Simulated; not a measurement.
# K2SnCl6, r2SCAN: a self-consistent calculation at fixed positions

Program: an electronic-structure code (development build), plane waves with its own PAW datasets. The cell is a slab in vacuum. It was generated, and needn't be a real material.

## Input

Lengths are in Å, energies in eV and positions fractional. Keys for the starting density, mixing and convergence are left out.

```yaml
crystal:
  lattice:
    - [7.179432, 0.0, 0.0]
    - [3.589221, 6.063508, 0.0]
    - [0.0, 0.0, 21.40467712]
  atoms:
    - { symbol: K, position: [0.399467, 0.335507, 0.46263413] }
    - { symbol: K, position: [0.093573, 0.00871, 0.60289053] }
    - { symbol: Sn, position: [0.044164, 0.049795, 0.39710947] }
    - { symbol: Cl, position: [0.5916, 0.502277, 0.60050874] }
    - { symbol: Cl, position: [0.917202, 0.342404, 0.4671016] }
    - { symbol: Cl, position: [0.879042, 0.879698, 0.46545947] }
    - { symbol: Cl, position: [0.58622, 0.996937, 0.60100267] }
    - { symbol: Cl, position: [0.37255, 0.873663, 0.46830877] }
    - { symbol: Cl, position: [0.090809, 0.483342, 0.59852873] }
kpoints:
  mp_grid: { grid: [3, 3, 1], shift: [0.0, 0.5, 0.0] }
magnetization:
  spin_polarized: false
scf:
  occupations: { method: gaussian, width: 0.0139 }
  lower_state_search: "off"
hamiltonian:
  pseudopotentials: { kind: paw }
  xc: r2scan
efield:
  axis: 3
  dipole_correction: true
basis:
  ecutwfc: 500
```

## Result

- Free energy: -15633.9271 eV per cell, -1737.1030 eV per atom (its zero depends on the PAW datasets)
- Energy extrapolated to zero smearing: -15633.9249 eV per cell
- Valence electrons: 74
- k-points at the start of the run: 5
- Spin: not polarised

Electrons near each atom are the smooth valence density's integral over a sphere (radii in Å: K 1.40, Sn 1.40, Cl 1.28). The spheres may overlap, only waves up to 11 Å⁻¹ are summed, and the values aren't ionic charges.

| Atom | Electrons |
|---|---|
| K 1 | 7.77 |
| K 2 | 7.77 |
| Sn 3 | 12.17 |
| Cl 4 | 5.96 |
| Cl 5 | 6.26 |
| Cl 6 | 6.19 |
| Cl 7 | 5.95 |
| Cl 8 | 6.20 |
| Cl 9 | 5.97 |

Long-wave Fourier components of the smooth valence density, as its integral over the cell times exp(-iG·r), in electrons:

| h k l | d, Å | Re | Im |
|---|---|---|---|
| 0 0 1 | 21.405 | -63.8 | 2.98 |
| 0 0 2 | 10.702 | 38.0 | -2.62 |
| 0 0 3 | 7.135 | -8.27 | -2.41 |
| 1 0 0 | 6.178 | 11.9 | -5.71 |
| 1 1 0 | 6.178 | 9.54 | -7.38 |
| 0 1 0 | 6.064 | 14.2 | -7.30 |
| 1 0 1 | 5.936 | -11.0 | -1.27 |
| 1 0 -1 | 5.936 | -7.59 | 10.9 |
| 1 1 1 | 5.936 | -9.54 | 0.15 |
| 1 1 -1 | 5.936 | -5.20 | 11.1 |
| 0 1 1 | 5.834 | -13.7 | 0.21 |
| 0 1 -1 | 5.834 | -9.04 | 12.3 |
| 0 0 4 | 5.351 | -13.6 | 10.6 |
| 1 0 2 | 5.351 | 5.45 | 6.66 |

This state isn't known to be the ground state.
